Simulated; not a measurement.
# Au2W2O8, r2SCAN: a self-consistent calculation at fixed positions

Program: an electronic-structure code (development build), plane waves with its own PAW datasets. The cell is a known structure type with other elements put in, at an estimated volume. It was generated, and needn't be a real material.

## Input

Lengths are in Å, energies in eV and positions fractional. Keys for the starting density, mixing and convergence are left out.

```yaml
crystal:
  lattice:
    - [4.8251019, 0.0, 0.0]
    - [0.75158696, 5.94107879, 0.0]
    - [-0.21316561, -0.11659991, 5.00126107]
  atoms:
    - { symbol: Au, position: [0.4962, 0.6621, 0.2362] }
    - { symbol: Au, position: [0.5038, 0.3379, 0.7638] }
    - { symbol: W, position: [0.0166, 0.1745, 0.267] }
    - { symbol: W, position: [0.9834, 0.8255, 0.733] }
    - { symbol: O, position: [0.2481, 0.3556, 0.4171] }
    - { symbol: O, position: [0.7519, 0.6444, 0.5829] }
    - { symbol: O, position: [0.2243, 0.8769, 0.4324] }
    - { symbol: O, position: [0.7757, 0.1231, 0.5676] }
    - { symbol: O, position: [0.7293, 0.3859, 0.0956] }
    - { symbol: O, position: [0.2707, 0.6141, 0.9044] }
    - { symbol: O, position: [0.7845, 0.9036, 0.0512] }
    - { symbol: O, position: [0.2155, 0.0964, 0.9488] }
kpoints:
  mp_grid: { grid: [4, 3, 4], shift: [0.0, 0.0, 0.0] }
magnetization:
  spin_polarized: false
scf:
  occupations: { method: cold, width: 0.0326 }
  lower_state_search: "off"
hamiltonian:
  pseudopotentials: { kind: paw }
  xc: r2scan
basis:
  ecutwfc: 500
```

## Result

- Free energy: -51664.2592 eV per cell, -4305.3549 eV per atom (its zero depends on the PAW datasets)
- Energy extrapolated to zero smearing: -51664.2594 eV per cell
- Valence electrons: 114
- k-points at the start of the run: 26
- Spin: not polarised

Electrons near each atom are the smooth valence density's integral over a sphere (radii in Å: Au 1.40, W 1.40, O 0.95). The spheres may overlap, only waves up to 11 Å⁻¹ are summed, and the values aren't ionic charges.

| Atom | Electrons |
|---|---|
| Au 1 | 18.21 |
| Au 2 | 18.21 |
| W 3 | 13.16 |
| W 4 | 13.16 |
| O 5 | 5.80 |
| O 6 | 5.80 |
| O 7 | 5.81 |
| O 8 | 5.81 |
| O 9 | 5.82 |
| O 10 | 5.82 |
| O 11 | 5.71 |
| O 12 | 5.71 |

Long-wave Fourier components of the smooth valence density, as its integral over the cell times exp(-iG·r), in electrons:

| h k l | d, Å | Re | Im |
|---|---|---|---|
| 0 1 0 | 5.939 | -4.94 | 0.00 |
| 0 0 1 | 5.001 | 0.51 | 0.00 |
| 1 0 0 | 4.783 | -7.49 | 0.00 |
| 1 1 0 | 3.975 | 25.6 | 0.00 |
| 0 1 -1 | 3.870 | -6.37 | 0.00 |
| 0 1 1 | 3.783 | 3.17 | 0.00 |
| 1 0 -1 | 3.527 | -1.85 | 0.00 |
| 1 -1 0 | 3.518 | 26.0 | 0.00 |
| 1 0 1 | 3.391 | -7.11 | 0.00 |
| 1 1 -1 | 3.188 | 36.9 | 0.00 |
| 1 1 1 | 3.041 | -30.8 | 0.00 |
| 0 2 0 | 2.970 | -16.2 | 0.00 |
| 1 -1 -1 | 2.898 | -27.5 | 0.00 |
| 1 -1 1 | 2.857 | 28.9 | 0.00 |

This state isn't known to be the ground state.
